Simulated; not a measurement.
# IAg, a composed functional: a self-consistent calculation at fixed positions

Program: an electronic-structure code (development build), plane waves with its own PAW datasets. The system is an isolated atom, molecule or cluster in a periodic box.

## Input

Lengths are in Å, energies in eV and positions fractional. Keys for the starting density, mixing and convergence are left out.

```yaml
crystal:
  lattice:
    - [10.269064, 0.0, 0.0]
    - [0.0, 12.589457, 0.0]
    - [0.0, 0.0, 12.539985]
  atoms:
    - { symbol: I, position: [0.74686, 0.621866, 0.885491] }
    - { symbol: Ag, position: [0.752603, 0.439018, 0.075133] }
kpoints:
  mp_grid: { grid: [1, 1, 1], shift: [0.0, 0.0, 0.0] }
magnetization:
  spin_polarized: false
scf:
  occupations: { method: fermi_dirac }
  lower_state_search: "off"
hamiltonian:
  pseudopotentials: { kind: paw }
  xc: { exchange: pbe, correlation: pbe }
basis:
  ecutwfc: 420
```

## Result

- Free energy: -15101.3684 eV per cell, -7550.6842 eV per atom (its zero depends on the PAW datasets)
- Energy extrapolated to zero smearing: -15101.3521 eV per cell
- Valence electrons: 36
- k-points at the start of the run: 1
- Spin: not polarised

Electrons near each atom are the smooth valence density's integral over a sphere (radii in Å: I 1.40, Ag 1.40). The spheres may overlap, only waves up to 11 Å⁻¹ are summed, and the values aren't ionic charges.

| Atom | Electrons |
|---|---|
| I 1 | 14.97 |
| Ag 2 | 17.70 |

Long-wave Fourier components of the smooth valence density, as its integral over the cell times exp(-iG·r), in electrons:

| h k l | d, Å | Re | Im |
|---|---|---|---|
| 0 1 0 | 12.589 | -29.0 | 4.80 |
| 0 0 1 | 12.540 | 28.8 | 2.75 |
| 1 0 0 | 10.269 | -0.03 | 34.3 |
| 0 1 1 | 8.884 | -33.7 | 2.32 |
| 0 1 -1 | 8.884 | -13.2 | 2.74 |
| 1 1 0 | 7.957 | -4.43 | -28.0 |
| 1 -1 0 | 7.957 | 4.35 | -27.4 |
| 1 0 1 | 7.945 | -2.41 | 27.2 |
| 1 0 -1 | 7.945 | 2.45 | 27.9 |
| 1 1 1 | 6.719 | -2.20 | -32.2 |
| 1 1 -1 | 6.719 | -2.48 | -13.2 |
| 1 -1 1 | 6.719 | 2.17 | -12.2 |
| 1 -1 -1 | 6.719 | 2.24 | -32.2 |
| 0 2 0 | 6.295 | 12.9 | -3.29 |

This state isn't known to be the ground state.
